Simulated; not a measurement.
# NbCrF6, r2SCAN: a self-consistent calculation at fixed positions

Program: an electronic-structure code (development build), plane waves with its own PAW datasets. The cell matches entry 4030623 of the Crystallography Open Database, at 1.005 times its volume per atom.

## Input

Lengths are in Å, energies in eV and positions fractional. Keys for the starting density, mixing and convergence are left out.

```yaml
crystal:
  lattice:
    - [0.0, 5.549756, 0.0]
    - [5.549756, 0.0, 0.0]
    - [2.774878, 2.774878, -4.23379]
  atoms:
    - { symbol: Nb, position: [0.0, 0.0, 0.0] }
    - { symbol: Cr, position: [0.5, 0.5, 0.0] }
    - { symbol: F, position: [0.244, 0.244, 0.0] }
    - { symbol: F, position: [0.244, 0.756, 0.0] }
    - { symbol: F, position: [0.756, 0.756, 0.0] }
    - { symbol: F, position: [0.756, 0.244, 0.0] }
    - { symbol: F, position: [0.216, 0.216, 0.568] }
    - { symbol: F, position: [0.784, 0.784, 0.432] }
kpoints:
  mp_grid: { grid: [4, 4, 4], shift: [0.0, 0.0, 0.0] }
magnetization:
  spin_polarized: false
scf:
  occupations: { method: fermi_dirac }
  lower_state_search: "off"
hamiltonian:
  pseudopotentials: { kind: paw }
  xc: r2scan
basis:
  ecutwfc: 500
```

## Result

- Free energy: -12808.1192 eV per cell, -1601.0149 eV per atom (its zero depends on the PAW datasets)
- Energy extrapolated to zero smearing: -12808.0118 eV per cell
- Valence electrons: 69
- k-points at the start of the run: 13
- Spin: not polarised

Electrons near each atom are the smooth valence density's integral over a sphere (radii in Å: Nb 1.40, Cr 1.40, F 0.96). The spheres may overlap, only waves up to 11 Å⁻¹ are summed, and the values aren't ionic charges.

| Atom | Electrons |
|---|---|
| Nb 1 | 12.68 |
| Cr 2 | 13.30 |
| F 3 | 6.81 |
| F 4 | 6.81 |
| F 5 | 6.81 |
| F 6 | 6.81 |
| F 7 | 6.81 |
| F 8 | 6.81 |

Long-wave Fourier components of the smooth valence density, as its integral over the cell times exp(-iG·r), in electrons:

| h k l | d, Å | Re | Im |
|---|---|---|---|
| 0 1 0 | 4.642 | 1.47 | 0.00 |
| 0 1 1 | 4.642 | 1.47 | 0.00 |
| 1 0 0 | 4.642 | 1.47 | 0.00 |
| 1 0 1 | 4.642 | 1.47 | 0.00 |
| 0 0 1 | 4.234 | 33.4 | 0.00 |
| 1 1 1 | 3.924 | 31.3 | 0.00 |
| 1 -1 0 | 3.924 | 31.3 | 0.00 |
| 1 1 0 | 2.878 | 5.76 | 0.00 |
| 1 1 2 | 2.878 | 5.76 | 0.00 |
| 1 -1 1 | 2.878 | 5.76 | 0.00 |
| 1 -1 -1 | 2.878 | 5.76 | 0.00 |
| 0 2 1 | 2.775 | 4.55 | 0.00 |
| 2 0 1 | 2.775 | 4.55 | 0.00 |
| 0 1 2 | 2.516 | -8.06 | 0.00 |

This state isn't known to be the ground state.
